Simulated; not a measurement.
# AlH2, a composed functional: a self-consistent calculation at fixed positions

Program: an electronic-structure code (development build), plane waves with its own PAW datasets. The cell is a known structure type with other elements put in, then strained and with its atoms displaced. It was generated, and needn't be a real material.

## Input

Lengths are in Å, energies in eV and positions fractional. Keys for the starting density, mixing and convergence are left out.

```yaml
crystal:
  lattice:
    - [0.007043, 2.223681, 2.261456]
    - [2.290915, -0.007782, 2.276281]
    - [2.270938, 2.218529, 0.012195]
  atoms:
    - { symbol: Al, position: [0.016689, 0.898168, 0.101072] }
    - { symbol: H, position: [0.28485, 0.260047, 0.242496] }
    - { symbol: H, position: [0.743784, 0.754327, 0.747133] }
kpoints:
  mp_grid: { grid: [7, 7, 7], shift: [0.0, 0.0, 0.5] }
magnetization:
  spin_polarized: false
scf:
  occupations: { method: fermi_dirac }
  lower_state_search: "off"
hamiltonian:
  pseudopotentials: { kind: paw }
  xc: { exchange: r2scan, correlation: pbe }
basis:
  ecutwfc: 500
```

## Result

- Free energy: -571.2547 eV per cell, -190.4182 eV per atom (its zero depends on the PAW datasets)
- Energy extrapolated to zero smearing: -571.2463 eV per cell
- Valence electrons: 5
- k-points at the start of the run: 172
- Spin: not polarised

Electrons near each atom are the smooth valence density's integral over a sphere (radii in Å: Al 1.40, H 0.66). The spheres may overlap, only waves up to 11 Å⁻¹ are summed, and the values aren't ionic charges.

| Atom | Electrons |
|---|---|
| Al 1 | 2.28 |
| H 2 | 0.73 |
| H 3 | 0.73 |

Long-wave Fourier components of the smooth valence density, as its integral over the cell times exp(-iG·r), in electrons:

| h k l | d, Å | Re | Im |
|---|---|---|---|
| 0 1 0 | 2.620 | 0.10 | 0.12 |
| 1 1 1 | 2.608 | 0.36 | -0.04 |
| 0 0 1 | 2.589 | 0.13 | -0.10 |
| 0 1 1 | 2.277 | -1.19 | 0.02 |
| 1 1 0 | 2.263 | -1.17 | 0.21 |
| 1 0 1 | 2.225 | -1.19 | 0.03 |
| 1 2 1 | 1.615 | 0.53 | -0.17 |
| 1 -1 0 | 1.596 | 0.53 | 0.08 |
| 1 0 -1 | 1.596 | 0.50 | -0.16 |
| 0 1 -1 | 1.587 | 0.58 | -0.20 |
| 1 1 2 | 1.587 | 0.53 | 0.05 |
| 2 1 1 | 1.586 | 0.48 | -0.09 |
| 0 2 1 | 1.376 | -0.04 | -0.08 |
| 1 2 2 | 1.372 | -0.15 | 0.02 |

This state isn't known to be the ground state.
